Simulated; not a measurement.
# Mo2I2O8, a composed functional: a self-consistent calculation at fixed positions

Program: an electronic-structure code (development build), plane waves with its own PAW datasets. The cell is a known structure type with other elements put in, then strained and with its atoms displaced. It was generated, and needn't be a real material.

## Input

Lengths are in Å, energies in eV and positions fractional. Keys for the starting density, mixing and convergence are left out.

```yaml
crystal:
  lattice:
    - [-0.02437, 5.411592, -0.037781]
    - [5.377965, -0.02437, 0.042074]
    - [2.629412, 2.736162, -6.189889]
  atoms:
    - { symbol: Mo, position: [0.367047, 0.129531, 0.753443] }
    - { symbol: Mo, position: [0.602712, 0.899255, 0.255214] }
    - { symbol: I, position: [0.854936, 0.640151, 0.76198] }
    - { symbol: I, position: [0.145249, 0.369003, 0.24895] }
    - { symbol: O, position: [0.202956, 0.357524, 0.581426] }
    - { symbol: O, position: [0.851173, 0.184638, 0.104227] }
    - { symbol: O, position: [0.694965, 0.052729, 0.608086] }
    - { symbol: O, position: [0.554513, 0.730594, 0.09501] }
    - { symbol: O, position: [0.794715, 0.674182, 0.38854] }
    - { symbol: O, position: [0.143284, 0.805781, 0.903474] }
    - { symbol: O, position: [0.30393, 0.938394, 0.412506] }
    - { symbol: O, position: [0.442991, 0.291194, 0.901315] }
kpoints:
  mp_grid: { grid: [4, 4, 3], shift: [0.0, 0.5, 0.5] }
magnetization:
  spin_polarized: false
scf:
  occupations: { method: methfessel_paxton, width: 0.2116 }
  lower_state_search: "off"
hamiltonian:
  pseudopotentials: { kind: paw }
  xc: { exchange: r2scan, correlation: pbe }
basis:
  ecutwfc: 500
```

## Result

- Free energy: -29526.2168 eV per cell, -2460.5181 eV per atom (its zero depends on the PAW datasets)
- Energy extrapolated to zero smearing: -29526.2151 eV per cell
- Valence electrons: 110
- k-points at the start of the run: 24
- Spin: not polarised

Electrons near each atom are the smooth valence density's integral over a sphere (radii in Å: Mo 1.40, I 1.40, O 0.95). The spheres may overlap, only waves up to 11 Å⁻¹ are summed, and the values aren't ionic charges.

| Atom | Electrons |
|---|---|
| Mo 1 | 13.85 |
| Mo 2 | 14.63 |
| I 3 | 14.70 |
| I 4 | 14.70 |
| O 5 | 5.59 |
| O 6 | 5.75 |
| O 7 | 5.66 |
| O 8 | 5.70 |
| O 9 | 5.62 |
| O 10 | 5.66 |
| O 11 | 5.88 |
| O 12 | 5.74 |

Long-wave Fourier components of the smooth valence density, as its integral over the cell times exp(-iG·r), in electrons:

| h k l | d, Å | Re | Im |
|---|---|---|---|
| 0 0 1 | 6.191 | 0.96 | -0.49 |
| 1 0 1 | 4.984 | -1.55 | 2.00 |
| 0 1 0 | 4.960 | 4.36 | 0.27 |
| 1 0 0 | 4.933 | -3.23 | -1.36 |
| 0 1 1 | 4.905 | -1.32 | -0.41 |
| 1 -1 0 | 3.831 | 2.65 | 1.07 |
| 1 1 1 | 3.797 | 0.52 | 0.70 |
| 1 0 2 | 3.304 | 6.13 | -1.16 |
| 0 1 -1 | 3.299 | -3.47 | 0.92 |
| 1 -1 1 | 3.288 | 38.4 | 1.21 |
| 1 0 -1 | 3.260 | -2.03 | 0.47 |
| 0 1 2 | 3.250 | -8.02 | -0.46 |
| 1 1 0 | 3.239 | -38.3 | 1.85 |
| 1 1 2 | 3.235 | 36.5 | -3.51 |

This state isn't known to be the ground state.
